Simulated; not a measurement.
# Eu8Ir2, PBE +U: a self-consistent calculation at fixed positions

Program: an electronic-structure code (development build), plane waves with its own PAW datasets. The cell is strained, with displaced atoms. It was generated, and needn't be a real material.

## Input

Lengths are in Å, energies in eV and positions fractional. Keys for the starting density, mixing and convergence are left out.

```yaml
crystal:
  lattice:
    - [-4.562614, 4.757452, 4.202784]
    - [4.621531, -4.753032, 4.262075]
    - [4.602489, 4.792907, -4.197976]
  atoms:
    - { symbol: Eu, position: [0.23635, 0.929037, 0.306745], spin: 7.0 }
    - { symbol: Eu, position: [0.676347, 0.871403, 0.188343], spin: 7.0 }
    - { symbol: Eu, position: [0.624088, 0.933348, 0.696268], spin: 7.0 }
    - { symbol: Eu, position: [0.678595, 0.486097, 0.803044], spin: 7.0 }
    - { symbol: Eu, position: [0.522548, 0.322078, 0.197256], spin: 7.0 }
    - { symbol: Eu, position: [0.069593, 0.764491, 0.703642], spin: 7.0 }
    - { symbol: Eu, position: [0.117189, 0.32057, 0.799248], spin: 7.0 }
    - { symbol: Eu, position: [0.067857, 0.370119, 0.301765], spin: 7.0 }
    - { symbol: Ir, position: [0.994161, 0.997461, 0.998131], spin: 1.0 }
    - { symbol: Ir, position: [0.743299, 0.251754, 0.499049], spin: 1.0 }
kpoints:
  mp_grid: { grid: [3, 3, 3], shift: [0.5, 0.0, 0.5] }
magnetization:
  spin_polarized: true
scf:
  occupations: { method: fermi_dirac }
hamiltonian:
  pseudopotentials: { kind: paw }
  xc: pbe
  hubbard:
    projectors: all-electron-ortho-atomic
    sites: [{ species: Eu, l: f, u: 5.04, j: 0.46 }]
basis:
  ecutwfc: 420
```

## Result

- Free energy: -94003.1632 eV per cell, -9400.3163 eV per atom (its zero depends on the PAW datasets)
- Energy extrapolated to zero smearing: -94003.0528 eV per cell
- Valence electrons: 170
- k-points at the start of the run: 14
- Spin: collinear
- Total spin moment of the cell: about 57.9 μB

Electrons near each atom are the smooth valence density's integral over a sphere (radii in Å: Eu 1.40, Ir 1.40). The spheres may overlap, only waves up to 11 Å⁻¹ are summed, and the values aren't ionic charges. The spin moments are the program's own, from other spheres that don't overlap.

| Atom | Electrons | Spin moment, μB |
|---|---|---|
| Eu 1 | 14.85 | 6.92 |
| Eu 2 | 14.88 | 6.91 |
| Eu 3 | 14.86 | 6.91 |
| Eu 4 | 14.90 | 6.87 |
| Eu 5 | 14.87 | 6.90 |
| Eu 6 | 14.90 | 6.87 |
| Eu 7 | 14.86 | 6.91 |
| Eu 8 | 14.89 | 6.88 |
| Ir 9 | 15.94 | -0.22 |
| Ir 10 | 15.95 | -0.22 |

Long-wave Fourier components of the smooth valence density, as its integral over the cell times exp(-iG·r), in electrons:

| h k l | d, Å | Re | Im |
|---|---|---|---|
| 0 0 1 | 6.663 | 0.71 | 0.73 |
| 1 -1 0 | 6.606 | -1.33 | -0.32 |
| 1 0 0 | 6.337 | 15.4 | 17.7 |
| 0 1 -1 | 6.331 | 16.9 | 17.6 |
| 0 1 0 | 6.280 | 15.7 | -15.8 |
| 1 0 -1 | 6.193 | 16.8 | -15.5 |
| 1 -1 1 | 4.775 | 38.9 | 1.15 |
| 1 -1 -1 | 4.612 | 38.7 | 1.33 |
| 1 1 -1 | 4.232 | 1.06 | 1.21 |
| 1 0 1 | 3.813 | -5.68 | 8.67 |
| 0 1 -2 | 3.791 | -4.75 | 6.60 |
| 1 -2 1 | 3.789 | -6.72 | -7.63 |
| 2 -1 0 | 3.772 | -5.04 | 8.84 |
| 0 1 1 | 3.758 | -6.59 | -4.70 |

This state isn't known to be the ground state.
